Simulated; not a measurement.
# Se2O6Ce2, a composed functional: a self-consistent calculation at fixed positions

Program: an electronic-structure code (development build), plane waves with its own PAW datasets. The cell is a known structure type with other elements put in, at an estimated volume. It was generated, and needn't be a real material.

## Input

Lengths are in Å, energies in eV and positions fractional. Keys for the starting density, mixing and convergence are left out.

```yaml
crystal:
  lattice:
    - [2.89785852, 1.67308214, 4.68182779]
    - [-2.89785852, 1.67308214, 4.68182779]
    - [0.0, -3.34615414, 4.68182779]
  atoms:
    - { symbol: Se, position: [0.0, 0.0, 0.0] }
    - { symbol: Se, position: [0.5, 0.5, 0.5] }
    - { symbol: O, position: [0.8048, 0.6952, 0.25] }
    - { symbol: O, position: [0.25, 0.8048, 0.6952] }
    - { symbol: O, position: [0.6952, 0.25, 0.8048] }
    - { symbol: O, position: [0.1952, 0.3048, 0.75] }
    - { symbol: O, position: [0.75, 0.1952, 0.3048] }
    - { symbol: O, position: [0.3048, 0.75, 0.1952] }
    - { symbol: Ce, position: [0.25, 0.25, 0.25] }
    - { symbol: Ce, position: [0.75, 0.75, 0.75] }
kpoints:
  mp_grid: { grid: [4, 4, 4], shift: [0.0, 0.0, 0.0] }
magnetization:
  spin_polarized: false
scf:
  occupations: { method: fermi_dirac }
  lower_state_search: standard
hamiltonian:
  pseudopotentials: { kind: paw }
  xc: { exchange: r2scan, correlation: pbesol }
basis:
  ecutwfc: 500
```

## Result

- Free energy: -27586.1995 eV per cell, -2758.6200 eV per atom (its zero depends on the PAW datasets)
- Energy extrapolated to zero smearing: -27585.8986 eV per cell
- Valence electrons: 92
- k-points at the start of the run: 36 (the crystal's symmetry wasn't imposed)
- Spin: not polarised

Electrons near each atom are the smooth valence density's integral over a sphere (radii in Å: Se 1.40, O 0.95, Ce 1.40). The spheres may overlap, only waves up to 11 Å⁻¹ are summed, and the values aren't ionic charges.

| Atom | Electrons |
|---|---|
| Se 1 | 15.36 |
| Se 2 | 15.36 |
| O 3 | 5.68 |
| O 4 | 5.68 |
| O 5 | 5.68 |
| O 6 | 5.68 |
| O 7 | 5.68 |
| O 8 | 5.68 |
| Ce 9 | 9.15 |
| Ce 10 | 9.15 |

Long-wave Fourier components of the smooth valence density, as its integral over the cell times exp(-iG·r), in electrons:

| h k l | d, Å | Re | Im |
|---|---|---|---|
| 1 1 0 | 4.083 | 20.7 | 0.00 |
| 0 1 1 | 4.083 | 20.7 | 0.00 |
| 1 0 1 | 4.083 | 20.7 | 0.00 |
| 1 -1 0 | 2.898 | 19.8 | 0.00 |
| 0 1 -1 | 2.898 | 19.8 | 0.00 |
| 1 0 -1 | 2.898 | 19.8 | 0.00 |
| 1 2 1 | 2.877 | 21.7 | 0.00 |
| 2 1 1 | 2.877 | 21.7 | 0.00 |
| 1 1 2 | 2.877 | 21.7 | 0.00 |
| 1 2 0 | 2.464 | 10.2 | 0.00 |
| 2 1 0 | 2.464 | -10.2 | 0.00 |
| 0 2 1 | 2.464 | -10.2 | 0.00 |
| 2 0 1 | 2.464 | 10.2 | 0.00 |
| 0 1 2 | 2.464 | 10.2 | 0.00 |

This state isn't known to be the ground state.
